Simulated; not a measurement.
# VF2, HSE06: a self-consistent calculation at fixed positions

Program: an electronic-structure code (development build), plane waves with its own PAW datasets. The cell is a known structure type with other elements put in, at an estimated volume. It was generated, and needn't be a real material.

## Input

Lengths are in Å, energies in eV and positions fractional. Keys for the starting density, mixing and convergence are left out.

```yaml
crystal:
  lattice:
    - [0.0, 2.519807, 2.519807]
    - [2.519807, 0.0, 2.519807]
    - [2.519807, 2.519807, 0.0]
  atoms:
    - { symbol: V, position: [0.0, 0.0, 0.0], spin: 2.0 }
    - { symbol: F, position: [0.25, 0.25, 0.25] }
    - { symbol: F, position: [0.75, 0.75, 0.75] }
kpoints:
  mp_grid: { grid: [6, 6, 6], shift: [0, 0, 0] }
magnetization:
  spin_polarized: true
scf:
  occupations: { method: fermi_dirac }
hamiltonian:
  pseudopotentials: { kind: paw }
  xc: hse06
basis:
  ecutwfc: 420
```

## Result

- Free energy: -4530.0147 eV per cell, -1510.0049 eV per atom (its zero depends on the PAW datasets)
- Energy extrapolated to zero smearing: -4530.0147 eV per cell
- Valence electrons: 27
- k-points at the start of the run: 16
- Spin: collinear
- Total spin moment of the cell: about 3.0 μB

Electrons near each atom are the smooth valence density's integral over a sphere (radii in Å: V 1.40, F 0.96). The spheres may overlap, only waves up to 11 Å⁻¹ are summed, and the values aren't ionic charges. The spin moments are the program's own, from other spheres that don't overlap.

| Atom | Electrons | Spin moment, μB |
|---|---|---|
| V 1 | 12.03 | 2.40 |
| F 2 | 6.81 | 0.04 |
| F 3 | 6.81 | 0.04 |

Long-wave Fourier components of the smooth valence density, as its integral over the cell times exp(-iG·r), in electrons:

| h k l | d, Å | Re | Im |
|---|---|---|---|
| 0 0 1 | 2.910 | 8.23 | 0.00 |
| 0 1 0 | 2.910 | 8.20 | 0.00 |
| 1 0 0 | 2.910 | 8.23 | 0.00 |
| 1 1 1 | 2.910 | 8.23 | 0.00 |
| 0 1 1 | 2.520 | -2.54 | 0.00 |
| 1 0 1 | 2.520 | -2.54 | 0.00 |
| 1 1 0 | 2.520 | -2.54 | 0.00 |
| 1 2 1 | 1.782 | 12.0 | 0.00 |
| 2 1 1 | 1.782 | 12.1 | 0.00 |
| 0 1 -1 | 1.782 | 12.0 | 0.00 |
| 1 0 -1 | 1.782 | 12.1 | 0.00 |
| 1 1 2 | 1.782 | 12.1 | 0.00 |
| 1 -1 0 | 1.782 | 12.0 | 0.00 |
| 0 1 2 | 1.520 | 4.04 | 0.00 |

This state isn't known to be the ground state. A hybrid can settle in a wrong state on a partly filled d or f shell, so these values are doubtful.
